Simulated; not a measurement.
# LaNb3Au2, PBE: a self-consistent calculation at fixed positions

Program: an electronic-structure code (development build), plane waves with its own PAW datasets. The cell is a known structure type with other elements put in, at an estimated volume. It was generated, and needn't be a real material.

## Input

Lengths are in Å, energies in eV and positions fractional. Keys for the starting density, mixing and convergence are left out.

```yaml
crystal:
  lattice:
    - [6.08054048, 0.0, 0.0]
    - [-3.04027074, 5.26590355, 0.0]
    - [0.0, 0.0, 3.41817887]
  atoms:
    - { symbol: La, position: [0.0, 0.0, 0.0] }
    - { symbol: Nb, position: [0.5, 0.0, 0.5], spin: 1, spin_axis: [0.0, 0.0, 1.0] }
    - { symbol: Nb, position: [0.5, 0.5, 0.5], spin: 1, spin_axis: [0.0, 0.0, 1.0] }
    - { symbol: Nb, position: [0.0, 0.5, 0.5], spin: 1, spin_axis: [0.0, 0.0, 1.0] }
    - { symbol: Au, position: [0.3333, 0.6667, 0.0] }
    - { symbol: Au, position: [0.6666, 0.3333, 0.0] }
kpoints:
  mp_grid: { grid: [4, 4, 5], shift: [0.0, 0.0, 0.5] }
magnetization:
  noncollinear: true
  spin_orbit: false
scf:
  occupations: { method: methfessel_paxton, width: 0.0512 }
hamiltonian:
  pseudopotentials: { kind: paw }
  xc: pbe
basis:
  ecutwfc: 420
```

## Result

- Free energy: -46198.9182 eV per cell, -7699.8197 eV per atom (its zero depends on the PAW datasets)
- Energy extrapolated to zero smearing: -46198.9181 eV per cell
- Valence electrons: 88
- k-points at the start of the run: 21
- Spin: spinor wavefunctions
- Total spin moment of the cell: about (0.0, 0.0, 0.2) μB

Electrons near each atom are the smooth valence density's integral over a sphere (radii in Å: La 1.40, Nb 1.40, Au 1.40). The spheres may overlap, only waves up to 11 Å⁻¹ are summed, and the values aren't ionic charges. The spin moments are the program's own, under a smooth weight round each atom that overlaps its neighbours', so an atom can show some of a neighbour's spin and they needn't add up to the total.

| Atom | Electrons | Spin moment (x, y, z), μB |
|---|---|---|
| La 1 | 8.30 | 0.00, 0.00, 0.01 |
| Nb 2 | 11.93 | 0.00, 0.00, 0.04 |
| Nb 3 | 11.93 | 0.00, 0.00, 0.04 |
| Nb 4 | 11.93 | 0.00, 0.00, 0.04 |
| Au 5 | 18.81 | 0.00, 0.00, 0.02 |
| Au 6 | 18.81 | 0.00, 0.00, 0.02 |

Long-wave Fourier components of the smooth valence density, as its integral over the cell times exp(-iG·r), in electrons:

| h k l | d, Å | Re | Im |
|---|---|---|---|
| 0 1 0 | 5.266 | -18.7 | 0.00 |
| 1 0 0 | 5.266 | -18.7 | -0.01 |
| 1 -1 0 | 5.266 | -18.7 | -0.01 |
| 0 0 1 | 3.418 | 7.26 | 0.00 |
| 1 1 0 | 3.040 | 20.7 | 0.01 |
| 1 -2 0 | 3.040 | 20.7 | 0.01 |
| 2 -1 0 | 3.040 | 20.7 | 0.01 |
| 0 1 1 | 2.867 | -1.03 | 0.00 |
| 0 1 -1 | 2.867 | -1.03 | 0.00 |
| 1 0 1 | 2.867 | -1.03 | 0.00 |
| 1 0 -1 | 2.867 | -1.03 | 0.00 |
| 1 -1 1 | 2.867 | -1.03 | 0.00 |
| 1 -1 -1 | 2.867 | -1.03 | 0.00 |
| 0 2 0 | 2.633 | 10.2 | 0.00 |

This state isn't known to be the ground state.
